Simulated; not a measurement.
# Te8La6, r2SCAN: a self-consistent calculation at fixed positions

Program: an electronic-structure code (development build), plane waves with its own PAW datasets. The cell is a known structure type with other elements put in, at an estimated volume. It was generated, and needn't be a real material.

## Input

Lengths are in Å, energies in eV and positions fractional. Keys for the starting density, mixing and convergence are left out.

```yaml
crystal:
  lattice:
    - [-4.707377, 4.707377, 4.707377]
    - [4.707377, -4.707377, 4.707377]
    - [4.707377, 4.707377, -4.707377]
  atoms:
    - { symbol: Te, position: [0.15, 0.15, 0.15] }
    - { symbol: Te, position: [0.85, 0.5, 0.0] }
    - { symbol: Te, position: [0.5, 0.0, 0.35] }
    - { symbol: Te, position: [0.0, 0.85, 0.5] }
    - { symbol: Te, position: [0.35, 0.5, 0.0] }
    - { symbol: Te, position: [0.65, 0.65, 0.65] }
    - { symbol: Te, position: [0.0, 0.35, 0.5] }
    - { symbol: Te, position: [0.5, 0.0, 0.85] }
    - { symbol: La, position: [0.25, 0.625, 0.375] }
    - { symbol: La, position: [0.375, 0.25, 0.625] }
    - { symbol: La, position: [0.75, 0.875, 0.125] }
    - { symbol: La, position: [0.125, 0.75, 0.875] }
    - { symbol: La, position: [0.625, 0.375, 0.25] }
    - { symbol: La, position: [0.875, 0.125, 0.75] }
kpoints:
  mp_grid: { grid: [3, 3, 3], shift: [0.5, 0.5, 0.5] }
magnetization:
  spin_polarized: false
scf:
  occupations: { method: fermi_dirac }
  lower_state_search: "off"
hamiltonian:
  pseudopotentials: { kind: paw }
  xc: r2scan
basis:
  ecutwfc: 500
```

## Result

- Free energy: -93572.0177 eV per cell, -6683.7156 eV per atom (its zero depends on the PAW datasets)
- Energy extrapolated to zero smearing: -93571.8656 eV per cell
- Valence electrons: 194
- k-points at the start of the run: 4
- Spin: not polarised

Electrons near each atom are the smooth valence density's integral over a sphere (radii in Å: Te 1.40, La 1.40). The spheres may overlap, only waves up to 11 Å⁻¹ are summed, and the values aren't ionic charges.

| Atom | Electrons |
|---|---|
| Te 1 | 14.31 |
| Te 2 | 14.31 |
| Te 3 | 14.31 |
| Te 4 | 14.31 |
| Te 5 | 14.31 |
| Te 6 | 14.31 |
| Te 7 | 14.31 |
| Te 8 | 14.31 |
| La 9 | 8.21 |
| La 10 | 8.21 |
| La 11 | 8.21 |
| La 12 | 8.21 |
| La 13 | 8.21 |
| La 14 | 8.21 |

Long-wave Fourier components of the smooth valence density, as its integral over the cell times exp(-iG·r), in electrons:

| h k l | d, Å | Re | Im |
|---|---|---|---|
| 1 0 -2 | 3.844 | 18.5 | 5.75 |
| 1 -2 0 | 3.844 | -18.5 | -5.75 |
| 2 0 -1 | 3.844 | -18.5 | 5.75 |
| 2 -1 -1 | 3.844 | 18.5 | -5.75 |
| 0 1 1 | 3.844 | -18.5 | -5.75 |
| 0 1 -2 | 3.844 | -18.5 | -5.75 |
| 0 2 -1 | 3.844 | 18.5 | -5.75 |
| 1 0 1 | 3.844 | -18.5 | -5.75 |
| 1 1 0 | 3.844 | -18.5 | -5.75 |
| 1 1 -2 | 3.844 | 18.5 | 5.75 |
| 1 -2 1 | 3.844 | 18.5 | 5.75 |
| 2 -1 0 | 3.844 | 18.5 | -5.75 |
| 0 0 2 | 3.329 | 19.2 | 0.00 |
| 0 2 0 | 3.329 | 19.2 | 0.00 |

This state isn't known to be the ground state.
